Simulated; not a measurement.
# Br2Ag2, PBEsol with spin-orbit coupling: a self-consistent calculation at fixed positions

Program: an electronic-structure code (development build), plane waves with its own PAW datasets. The cell is a known structure type with other elements put in, at an estimated volume. It was generated, and needn't be a real material.

## Input

Lengths are in Å, energies in eV and positions fractional. Keys for the starting density, mixing and convergence are left out.

```yaml
crystal:
  lattice:
    - [0.0, 3.719662, 3.719662]
    - [3.719662, 0.0, 3.719662]
    - [3.719662, 3.719662, 0.0]
  atoms:
    - { symbol: Br, position: [0.125, 0.125, 0.125] }
    - { symbol: Br, position: [0.875, 0.875, 0.875] }
    - { symbol: Ag, position: [0.375, 0.375, 0.375] }
    - { symbol: Ag, position: [0.625, 0.625, 0.625] }
kpoints:
  mp_grid: { grid: [4, 4, 4], shift: [0.0, 0.0, 0.0] }
magnetization:
  noncollinear: true
  spin_orbit: true
scf:
  occupations: { method: fermi_dirac }
hamiltonian:
  pseudopotentials: { kind: paw_fr }
  xc: pbesol
basis:
  ecutwfc: 420
```

## Result

- Free energy: -20521.5893 eV per cell, -5130.3973 eV per atom (its zero depends on the PAW datasets)
- Energy extrapolated to zero smearing: -20521.5778 eV per cell
- Valence electrons: 52
- k-points at the start of the run: 8
- Spin: spinor wavefunctions, with every site's spin moment under 0.01 μB

Electrons near each atom are the smooth valence density's integral over a sphere (radii in Å: Br 1.40, Ag 1.40). The spheres may overlap, only waves up to 11 Å⁻¹ are summed, and the values aren't ionic charges.

| Atom | Electrons |
|---|---|
| Br 1 | 5.92 |
| Br 2 | 5.92 |
| Ag 3 | 17.71 |
| Ag 4 | 17.71 |

Long-wave Fourier components of the smooth valence density, as its integral over the cell times exp(-iG·r), in electrons:

| h k l | d, Å | Re | Im |
|---|---|---|---|
| 0 0 1 | 4.295 | -15.2 | 0.00 |
| 0 1 0 | 4.295 | -15.2 | 0.00 |
| 1 0 0 | 4.295 | -15.2 | 0.00 |
| 1 1 1 | 4.295 | 15.2 | 0.00 |
| 0 1 -1 | 2.630 | 27.0 | 0.00 |
| 1 0 -1 | 2.630 | 27.0 | 0.00 |
| 1 1 2 | 2.630 | -27.0 | 0.00 |
| 1 2 1 | 2.630 | -27.0 | 0.00 |
| 1 -1 0 | 2.630 | 27.0 | 0.00 |
| 2 1 1 | 2.630 | -27.0 | 0.00 |
| 0 1 2 | 2.243 | 11.9 | 0.00 |
| 0 2 1 | 2.243 | 11.9 | 0.00 |
| 1 0 2 | 2.243 | 11.9 | 0.00 |
| 1 1 -1 | 2.243 | -11.9 | 0.00 |

This state isn't known to be the ground state.
